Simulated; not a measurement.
# Cd2Si2Zr, PBE: a self-consistent calculation at fixed positions

Program: an electronic-structure code (development build), plane waves with its own PAW datasets. The cell is a known structure type with other elements put in, then strained and with its atoms displaced. It was generated, and needn't be a real material.

## Input

Lengths are in Å, energies in eV and positions fractional. Keys for the starting density, mixing and convergence are left out.

```yaml
crystal:
  lattice:
    - [0.04724, 4.262125, -0.139286]
    - [4.597702, 0.04724, 0.094529]
    - [2.212621, 2.316543, -4.809144]
  atoms:
    - { symbol: Cd, position: [0.748782, 0.126634, 0.546727] }
    - { symbol: Cd, position: [0.191942, 0.663451, 0.534076] }
    - { symbol: Si, position: [0.388132, 0.383075, 0.210707] }
    - { symbol: Si, position: [0.576198, 0.597384, 0.782821] }
    - { symbol: Zr, position: [0.947058, 0.994312, 0.0433] }
kpoints:
  mp_grid: { grid: [5, 4, 4], shift: [0.5, 0.0, 0.5] }
magnetization:
  spin_polarized: false
scf:
  occupations: { method: fermi_dirac }
  lower_state_search: "off"
hamiltonian:
  pseudopotentials: { kind: paw }
  xc: pbe
basis:
  ecutwfc: 420
```

## Result

- Free energy: -21961.2922 eV per cell, -4392.2584 eV per atom (its zero depends on the PAW datasets)
- Energy extrapolated to zero smearing: -21961.2347 eV per cell
- Valence electrons: 60
- k-points at the start of the run: 40
- Spin: not polarised

Electrons near each atom are the smooth valence density's integral over a sphere (radii in Å: Cd 1.40, Si 1.40, Zr 1.40). The spheres may overlap, only waves up to 11 Å⁻¹ are summed, and the values aren't ionic charges.

| Atom | Electrons |
|---|---|
| Cd 1 | 19.14 |
| Cd 2 | 19.13 |
| Si 3 | 3.66 |
| Si 4 | 3.98 |
| Zr 5 | 9.85 |

Long-wave Fourier components of the smooth valence density, as its integral over the cell times exp(-iG·r), in electrons:

| h k l | d, Å | Re | Im |
|---|---|---|---|
| 0 0 1 | 4.776 | -23.0 | 6.11 |
| 0 1 0 | 4.214 | 7.64 | 2.32 |
| 0 1 1 | 4.069 | 2.19 | -3.10 |
| 1 0 1 | 3.987 | -1.98 | 0.57 |
| 1 0 0 | 3.793 | 9.29 | 3.11 |
| 1 1 1 | 3.159 | -14.3 | -14.4 |
| 1 -1 0 | 3.085 | -15.2 | 13.9 |
| 1 -1 1 | 2.689 | 22.8 | -15.4 |
| 0 1 -1 | 2.673 | 3.06 | -1.50 |
| 1 1 2 | 2.658 | 28.1 | 7.25 |
| 1 0 2 | 2.635 | 11.4 | -2.93 |
| 1 1 0 | 2.611 | 21.0 | 19.9 |
| 0 1 2 | 2.564 | 5.40 | -2.13 |
| 1 -1 -1 | 2.503 | 26.2 | -2.45 |

This state isn't known to be the ground state.
